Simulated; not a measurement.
# Pu, a composed functional: a self-consistent calculation at fixed positions

Program: an electronic-structure code (development build), plane waves with its own PAW datasets. The cell is a known structure type with other elements put in, at an estimated volume. It was generated, and needn't be a real material.

## Input

Lengths are in Å, energies in eV and positions fractional. Keys for the starting density, mixing and convergence are left out.

```yaml
crystal:
  lattice:
    - [-1.981856, 1.981856, 1.634968]
    - [1.981856, -1.981856, 1.634968]
    - [1.981856, 1.981856, -1.634968]
  atoms:
    - { symbol: Pu, position: [0.0, 0.0, 0.0] }
kpoints:
  mp_grid: { grid: [4, 4, 4], shift: [0, 0, 0] }
magnetization:
  spin_polarized: false
scf:
  occupations: { method: gaussian, width: 0.0419 }
hamiltonian:
  pseudopotentials: { kind: paw }
  xc:
    exchange: pbe
    correlation: pbe
    exx: { coeff: 0.361, omega: 0.152 }
basis:
  ecutwfc: 420
```

## Result

The hybrid ran on the mesh above. Its free energy and density were then corrected to a 7×7×6 mesh, by adding the change that a PBE run showed between the two meshes.

- Free energy: -15065.1740 eV per cell, -15065.1740 eV per atom (its zero depends on the PAW datasets)
- Valence electrons: 16
- Spin: not polarised

Electrons near each atom are the smooth valence density's integral over a sphere (radii in Å: Pu 1.40). The spheres may overlap, only waves up to 11 Å⁻¹ are summed, and the values aren't ionic charges.

| Atom | Electrons |
|---|---|
| Pu 1 | 13.43 |

Long-wave Fourier components of the smooth valence density, as the integral over the cell of the density times exp(-iG·r), in electrons:

| h k l | d, Å | Re | Im |
|---|---|---|---|
| 0 0 1 | 2.803 | 6.69 | 0.00 |
| 1 -1 0 | 2.803 | 6.69 | 0.00 |
| 0 1 0 | 2.522 | 5.64 | 0.00 |
| 0 1 -1 | 2.522 | 5.64 | 0.00 |
| 1 0 0 | 2.522 | 5.64 | 0.00 |
| 1 0 -1 | 2.522 | 5.64 | 0.00 |
| 1 -1 1 | 1.982 | 3.41 | 0.00 |
| 1 -1 -1 | 1.982 | 3.46 | 0.00 |
| 1 1 -1 | 1.635 | 1.78 | 0.00 |
| 0 1 1 | 1.558 | 1.48 | 0.00 |
| 0 1 -2 | 1.558 | 1.42 | 0.00 |
| 1 0 1 | 1.558 | 1.43 | 0.00 |
| 1 0 -2 | 1.558 | 1.46 | 0.00 |
| 2 -1 0 | 1.558 | 1.43 | 0.00 |

A later search on this cell and these settings reached a lower state, so the state above isn't the ground state.
